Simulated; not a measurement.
# Ru3B2Ce, r2SCAN: a self-consistent calculation at fixed positions

Program: an electronic-structure code (development build), plane waves with its own PAW datasets. The cell is strained, with displaced atoms. It was generated, and needn't be a real material.

## Input

Lengths are in Å, energies in eV and positions fractional. Keys for the starting density, mixing and convergence are left out.

```yaml
crystal:
  lattice:
    - [5.60533851, -0.00084418, -1.179e-05]
    - [-2.80340034, 4.85621234, -0.00678855]
    - [-6.38e-06, -0.00424572, 3.034233]
  atoms:
    - { symbol: Ru, position: [0.50138354, 0.02203344, 0.54477162] }
    - { symbol: Ru, position: [0.48816398, 0.49670733, 0.48652236] }
    - { symbol: Ru, position: [0.99189358, 0.4962399, 0.51747789] }
    - { symbol: B, position: [0.32688803, 0.67756051, 0.01157803] }
    - { symbol: B, position: [0.65227333, 0.30985169, 0.99941748] }
    - { symbol: Ce, position: [0.98537635, 0.00181935, 0.01200947] }
kpoints:
  mp_grid: { grid: [4, 4, 6], shift: [0.0, 0.0, 0.5] }
magnetization:
  spin_polarized: false
scf:
  occupations: { method: cold, width: 0.1623 }
  lower_state_search: "off"
hamiltonian:
  pseudopotentials: { kind: paw }
  xc: r2scan
basis:
  ecutwfc: 500
```

## Result

- Free energy: -24577.6508 eV per cell, -4096.2751 eV per atom (its zero depends on the PAW datasets)
- Energy extrapolated to zero smearing: -24577.6533 eV per cell
- Valence electrons: 66
- k-points at the start of the run: 48
- Spin: not polarised

Electrons near each atom are the smooth valence density's integral over a sphere (radii in Å: Ru 1.40, B 1.15, Ce 1.40). The spheres may overlap, only waves up to 11 Å⁻¹ are summed, and the values aren't ionic charges.

| Atom | Electrons |
|---|---|
| Ru 1 | 15.62 |
| Ru 2 | 15.37 |
| Ru 3 | 15.42 |
| B 4 | 2.99 |
| B 5 | 3.24 |
| Ce 6 | 9.40 |

Long-wave Fourier components of the smooth valence density, as its integral over the cell times exp(-iG·r), in electrons:

| h k l | d, Å | Re | Im |
|---|---|---|---|
| 0 1 0 | 4.856 | -6.95 | -2.57 |
| 1 -1 0 | 4.855 | -7.51 | -0.58 |
| 1 0 0 | 4.854 | -7.36 | 0.40 |
| 0 0 1 | 3.034 | -21.4 | 2.54 |
| 1 -2 0 | 2.804 | -2.57 | -2.30 |
| 1 1 0 | 2.803 | -2.79 | 2.12 |
| 2 -1 0 | 2.803 | -2.89 | 0.20 |
| 0 1 -1 | 2.576 | 10.6 | -0.50 |
| 1 -1 1 | 2.575 | 10.4 | -3.03 |
| 1 0 -1 | 2.575 | 10.3 | 1.30 |
| 1 -1 -1 | 2.571 | 9.45 | 5.22 |
| 1 0 1 | 2.571 | 9.92 | -0.56 |
| 0 1 1 | 2.570 | 11.4 | 3.25 |
| 0 2 0 | 2.428 | 24.2 | -1.64 |

This state isn't known to be the ground state.
